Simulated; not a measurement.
# Dy2Nb4, PBE: a self-consistent calculation at fixed positions

Program: an electronic-structure code (development build), plane waves with its own PAW datasets. The cell is a known structure type with other elements put in, at an estimated volume. It was generated, and needn't be a real material.

## Input

Lengths are in Å, energies in eV and positions fractional. Keys for the starting density, mixing and convergence are left out.

```yaml
crystal:
  lattice:
    - [0.0, 3.968426, 3.968426]
    - [3.968426, 0.0, 3.968426]
    - [3.968426, 3.968426, 0.0]
  atoms:
    - { symbol: Dy, position: [0.0, 0.0, 0.0] }
    - { symbol: Dy, position: [0.25, 0.25, 0.25] }
    - { symbol: Nb, position: [0.625, 0.625, 0.625] }
    - { symbol: Nb, position: [0.125, 0.625, 0.625] }
    - { symbol: Nb, position: [0.625, 0.625, 0.125] }
    - { symbol: Nb, position: [0.625, 0.125, 0.625] }
kpoints:
  mp_grid: { grid: [4, 4, 4], shift: [0.0, 0.0, 0.0] }
magnetization:
  spin_polarized: false
scf:
  occupations: { method: fermi_dirac, width: 0.0505 }
  lower_state_search: "off"
hamiltonian:
  pseudopotentials: { kind: paw }
  xc: pbe
basis:
  ecutwfc: 420
```

## Result

- Free energy: -39410.2104 eV per cell, -6568.3684 eV per atom (its zero depends on the PAW datasets)
- Energy extrapolated to zero smearing: -39409.9339 eV per cell
- Valence electrons: 92
- k-points at the start of the run: 8
- Spin: not polarised

Electrons near each atom are the smooth valence density's integral over a sphere (radii in Å: Dy 1.40, Nb 1.40). The spheres may overlap, only waves up to 11 Å⁻¹ are summed, and the values aren't ionic charges.

| Atom | Electrons |
|---|---|
| Dy 1 | 18.01 |
| Dy 2 | 18.01 |
| Nb 3 | 11.57 |
| Nb 4 | 11.57 |
| Nb 5 | 11.57 |
| Nb 6 | 11.57 |

Long-wave Fourier components of the smooth valence density, as its integral over the cell times exp(-iG·r), in electrons:

| h k l | d, Å | Re | Im |
|---|---|---|---|
| 0 0 1 | 4.582 | 2.32 | -2.32 |
| 0 1 0 | 4.582 | 2.32 | -2.32 |
| 1 0 0 | 4.582 | 2.32 | -2.32 |
| 1 1 1 | 4.582 | 2.32 | 2.32 |
| 0 1 -1 | 2.806 | 24.2 | 0.00 |
| 1 0 -1 | 2.806 | 24.2 | 0.00 |
| 1 1 2 | 2.806 | 24.2 | 0.00 |
| 1 2 1 | 2.806 | 24.2 | 0.00 |
| 1 -1 0 | 2.806 | 24.2 | 0.00 |
| 2 1 1 | 2.806 | 24.2 | 0.00 |
| 1 1 -1 | 2.393 | 17.6 | -17.6 |
| 1 2 0 | 2.393 | 17.6 | 17.6 |
| 2 1 0 | 2.393 | 17.6 | 17.6 |
| 2 2 1 | 2.393 | 17.6 | -17.6 |

This state isn't known to be the ground state.
